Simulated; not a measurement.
# Ni2O4Ag4, PBE +U: a self-consistent calculation at fixed positions

Program: an electronic-structure code (development build), plane waves with its own PAW datasets. The cell is a crystal's, with a point defect. It was generated, and needn't be a real material. It carries a charge of +2 e.

## Input

Lengths are in Å, energies in eV and positions fractional. Keys for the starting density, mixing and convergence are left out.

```yaml
crystal:
  lattice:
    - [2.541661, 4.434611, 0.005032]
    - [2.518938, -1.465085, -0.020615]
    - [-0.790669, 1.436314, -8.011978]
  atoms:
    - { symbol: Ni, position: [0.980611, 0.976574, 0.980735], spin: 2.0 }
    - { symbol: O, position: [0.525911, 0.53115, 0.006311] }
    - { symbol: O, position: [0.192683, 0.438938, 0.852119] }
    - { symbol: O, position: [0.687723, 0.975306, 0.863758] }
    - { symbol: Ni, position: [0.296471, 0.047096, 0.136325], spin: -2.0 }
    - { symbol: O, position: [0.783012, 0.504481, 0.128594] }
    - { symbol: Ag, position: [0.39809, 0.84389, 0.658675] }
    - { symbol: Ag, position: [0.901885, 0.358952, 0.638509] }
    - { symbol: Ag, position: [0.135985, 0.60428, 0.329019] }
    - { symbol: Ag, position: [0.62275, 0.182426, 0.374206] }
kpoints:
  mp_grid: { grid: [4, 6, 3], shift: [0.0, 0.5, 0.5] }
magnetization:
  spin_polarized: true
scf:
  occupations: { method: cold, width: 0.0973 }
hamiltonian:
  pseudopotentials: { kind: paw }
  xc: pbe
  hubbard:
    projectors: all-electron-ortho-atomic
    sites: [{ species: Ni, l: d, u_eff: 3.78 }]
total_charge: 2
basis:
  ecutwfc: 420
```

## Result

- Free energy: -44323.4407 eV per cell, -4432.3441 eV per atom (its zero depends on the PAW datasets)
- Energy extrapolated to zero smearing: -44323.4417 eV per cell
- Valence electrons: 134
- k-points at the start of the run: 36
- Spin: collinear
- Total spin moment of the cell: about 1.1 μB

Electrons near each atom are the smooth valence density's integral over a sphere (radii in Å: Ni 1.38, O 0.95, Ag 1.40). The spheres may overlap, only waves up to 11 Å⁻¹ are summed, and the values aren't ionic charges. The spin moments are the program's own, from other spheres that don't overlap.

| Atom | Electrons | Spin moment, μB |
|---|---|---|
| Ni 1 | 17.99 | 1.17 |
| O 2 | 5.31 | 0.24 |
| O 3 | 5.46 | -0.09 |
| O 4 | 5.35 | 0.81 |
| Ni 5 | 17.90 | -1.14 |
| O 6 | 5.41 | -0.04 |
| Ag 7 | 17.88 | -0.03 |
| Ag 8 | 17.88 | 0.06 |
| Ag 9 | 18.17 | -0.06 |
| Ag 10 | 17.89 | -0.03 |

Long-wave Fourier components of the smooth valence density, as the integral over the cell of the density times exp(-iG·r), in electrons:

| h k l | d, Å | Re | Im |
|---|---|---|---|
| 0 0 1 | 8.023 | 2.98 | -6.04 |
| 1 0 0 | 5.084 | 6.20 | -8.68 |
| 1 0 1 | 4.511 | 0.30 | -3.38 |
| 1 0 -1 | 4.106 | 18.3 | -8.81 |
| 0 0 2 | 4.011 | -1.79 | -7.85 |
| 1 0 2 | 3.321 | -2.56 | 15.5 |
| 1 0 -2 | 3.001 | 16.5 | 8.27 |
| 0 1 0 | 2.874 | 12.1 | -4.98 |
| 0 1 -1 | 2.860 | 21.9 | 4.75 |
| 0 0 3 | 2.674 | 35.8 | -1.26 |
| 0 1 1 | 2.574 | 11.6 | 3.86 |
| 0 1 -2 | 2.544 | 9.22 | 3.36 |
| 2 0 0 | 2.542 | 1.67 | 4.01 |
| 1 -1 1 | 2.521 | 15.5 | -7.08 |

This state isn't known to be the ground state.
